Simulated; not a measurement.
# Cu2Te4Ga2Se, r2SCAN with spin-orbit coupling: a self-consistent calculation at fixed positions

Program: an electronic-structure code (development build), plane waves with its own PAW datasets. The cell is a crystal's, with a point defect. It was generated, and needn't be a real material.

## Input

Lengths are in Å, energies in eV and positions fractional. Keys for the starting density, mixing and convergence are left out.

```yaml
crystal:
  lattice:
    - [0.005747, 6.206327, -0.115297]
    - [6.253408, 0.005747, -0.088015]
    - [3.217019, 3.220584, -6.47141]
  atoms:
    - { symbol: Cu, position: [0.967641, 0.989742, 0.978722] }
    - { symbol: Cu, position: [0.667194, 0.229023, 0.555757] }
    - { symbol: Te, position: [0.294299, 0.309782, 0.813703] }
    - { symbol: Te, position: [0.566649, 0.185149, 0.234335] }
    - { symbol: Te, position: [0.927931, 0.911415, 0.712328] }
    - { symbol: Te, position: [0.136332, 0.667233, 0.194018] }
    - { symbol: Ga, position: [0.54146, 0.490355, 0.946845] }
    - { symbol: Ga, position: [0.208317, 0.784783, 0.481465] }
    - { symbol: Se, position: [0.623946, 0.545632, 0.303925] }
kpoints:
  mp_grid: { grid: [4, 3, 3], shift: [0.5, 0.5, 0.5] }
magnetization:
  noncollinear: true
  spin_orbit: true
scf:
  occupations: { method: gaussian, width: 0.0241 }
hamiltonian:
  pseudopotentials: { kind: paw_fr }
  xc: r2scan
total_charge: 2
basis:
  ecutwfc: 500
```

## Result

- Free energy: -54257.2214 eV per cell, -6028.5802 eV per atom (its zero depends on the PAW datasets)
- Energy extrapolated to zero smearing: -54257.2207 eV per cell
- Valence electrons: 142
- k-points at the start of the run: 18
- Spin: spinor wavefunctions, with every site's spin moment under 0.01 μB

Electrons near each atom are the smooth valence density's integral over a sphere (radii in Å: Cu 1.40, Te 1.40, Ga 1.40, Se 1.40). The spheres may overlap, only waves up to 11 Å⁻¹ are summed, and the values aren't ionic charges.

| Atom | Electrons |
|---|---|
| Cu 1 | 18.57 |
| Cu 2 | 18.35 |
| Te 3 | 14.05 |
| Te 4 | 14.12 |
| Te 5 | 14.14 |
| Te 6 | 13.89 |
| Ga 7 | 11.93 |
| Ga 8 | 11.90 |
| Se 9 | 14.92 |

Long-wave Fourier components of the smooth valence density, as its integral over the cell times exp(-iG·r), in electrons:

| h k l | d, Å | Re | Im |
|---|---|---|---|
| 0 0 1 | 6.365 | 3.87 | -3.20 |
| 0 1 1 | 5.674 | 14.3 | 19.9 |
| 1 0 1 | 5.658 | 16.1 | 7.35 |
| 0 1 0 | 5.551 | 2.40 | -7.76 |
| 1 0 0 | 5.498 | -4.66 | 8.68 |
| 1 1 1 | 4.406 | -11.3 | -1.83 |
| 1 -1 0 | 4.401 | 16.7 | -29.0 |
| 1 1 2 | 3.702 | 56.1 | -16.4 |
| 1 -1 1 | 3.631 | 28.0 | 39.8 |
| 1 -1 -1 | 3.609 | 52.3 | -18.9 |
| 1 0 2 | 3.563 | 16.6 | -6.10 |
| 0 1 2 | 3.557 | 13.8 | -14.4 |
| 1 1 0 | 3.548 | 53.4 | 37.8 |
| 0 1 -1 | 3.466 | -11.1 | -14.5 |

This state isn't known to be the ground state.
